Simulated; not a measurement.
# VB7N8, r2SCAN +U: a self-consistent calculation at fixed positions

Program: an electronic-structure code (development build), plane waves with its own PAW datasets. The cell is a crystal's, with a point defect. It was generated, and needn't be a real material.

## Input

Lengths are in Å, energies in eV and positions fractional. Keys for the starting density, mixing and convergence are left out.

```yaml
crystal:
  lattice:
    - [0.0, 3.67053066, 3.67053066]
    - [3.67053066, 0.0, 3.67053066]
    - [3.67053066, 3.67053066, 0.0]
  atoms:
    - { symbol: V, position: [0.0, 0.0, 0.0], spin: 3.0 }
    - { symbol: B, position: [0.0, 0.0, 0.5] }
    - { symbol: B, position: [0.0, 0.5, 0.0] }
    - { symbol: B, position: [0.0, 0.5, 0.5] }
    - { symbol: B, position: [0.5, 0.0, 0.0] }
    - { symbol: B, position: [0.5, 0.0, 0.5] }
    - { symbol: B, position: [0.5, 0.5, 0.0] }
    - { symbol: B, position: [0.5, 0.5, 0.5] }
    - { symbol: "N", position: [0.125, 0.125, 0.125] }
    - { symbol: "N", position: [0.125, 0.125, 0.625] }
    - { symbol: "N", position: [0.125, 0.625, 0.125] }
    - { symbol: "N", position: [0.125, 0.625, 0.625] }
    - { symbol: "N", position: [0.625, 0.125, 0.125] }
    - { symbol: "N", position: [0.625, 0.125, 0.625] }
    - { symbol: "N", position: [0.625, 0.625, 0.125] }
    - { symbol: "N", position: [0.625, 0.625, 0.625] }
kpoints:
  mp_grid: { grid: [4, 4, 4], shift: [0.0, 0.0, 0.0] }
magnetization:
  spin_polarized: true
scf:
  occupations: { method: fermi_dirac, width: 0.0337 }
hamiltonian:
  pseudopotentials: { kind: paw }
  xc: r2scan
  hubbard:
    projectors: all-electron-ortho-atomic
    sites: [{ species: V, l: d, u_eff: 2.64 }]
basis:
  ecutwfc: 500
total_charge: -1
```

## Result

- Free energy: -7081.2485 eV per cell, -442.5780 eV per atom (its zero depends on the PAW datasets)
- Energy extrapolated to zero smearing: -7081.2465 eV per cell
- Valence electrons: 75
- k-points at the start of the run: 8
- Spin: collinear
- Total spin moment of the cell: about 2.0 μB

Electrons near each atom are the smooth valence density's integral over a sphere (radii in Å: V 1.40, B 1.15, N 1.02). The spheres may overlap, only waves up to 11 Å⁻¹ are summed, and the values aren't ionic charges. The spin moments are the program's own, from other spheres that don't overlap.

| Atom | Electrons | Spin moment, μB |
|---|---|---|
| V 1 | 17.12 | 1.02 |
| B 2 | 4.16 | 0.03 |
| B 3 | 4.16 | 0.03 |
| B 4 | 4.16 | 0.03 |
| B 5 | 4.16 | 0.03 |
| B 6 | 4.16 | 0.03 |
| B 7 | 4.16 | 0.03 |
| B 8 | 4.12 | 0.00 |
| N 9 | 5.80 | -0.01 |
| N 10 | 5.80 | -0.01 |
| N 11 | 5.80 | -0.01 |
| N 12 | 5.49 | 0.00 |
| N 13 | 5.80 | -0.01 |
| N 14 | 5.49 | 0.00 |
| N 15 | 5.49 | 0.00 |
| N 16 | 5.49 | 0.00 |

Eigenvalues of the Hubbard occupation matrices (spin up; spin down):

- V 1 3d: 0.36 0.36 0.36 0.91 0.91; 0.11 0.11 0.33 0.33 0.33

Long-wave Fourier components of the smooth valence density, as its integral over the cell times exp(-iG·r), in electrons:

| h k l | d, Å | Re | Im |
|---|---|---|---|
| 0 1 0 | 4.238 | 8.46 | -0.10 |
| 1 0 0 | 4.238 | 8.46 | -0.10 |
| 0 0 1 | 4.238 | 8.46 | -0.10 |
| 1 1 1 | 4.238 | 8.46 | 0.10 |
| 1 1 0 | 3.671 | 7.94 | 0.00 |
| 0 1 1 | 3.671 | 7.94 | 0.00 |
| 1 0 1 | 3.671 | 7.94 | 0.00 |
| 1 -1 0 | 2.595 | 6.71 | 0.00 |
| 0 1 -1 | 2.595 | 6.71 | 0.00 |
| 1 0 -1 | 2.595 | 6.71 | 0.00 |
| 1 2 1 | 2.595 | 6.71 | 0.00 |
| 2 1 1 | 2.595 | 6.71 | 0.00 |
| 1 1 2 | 2.595 | 6.71 | 0.00 |
| 1 2 0 | 2.213 | 5.89 | -0.05 |

This state isn't known to be the ground state.
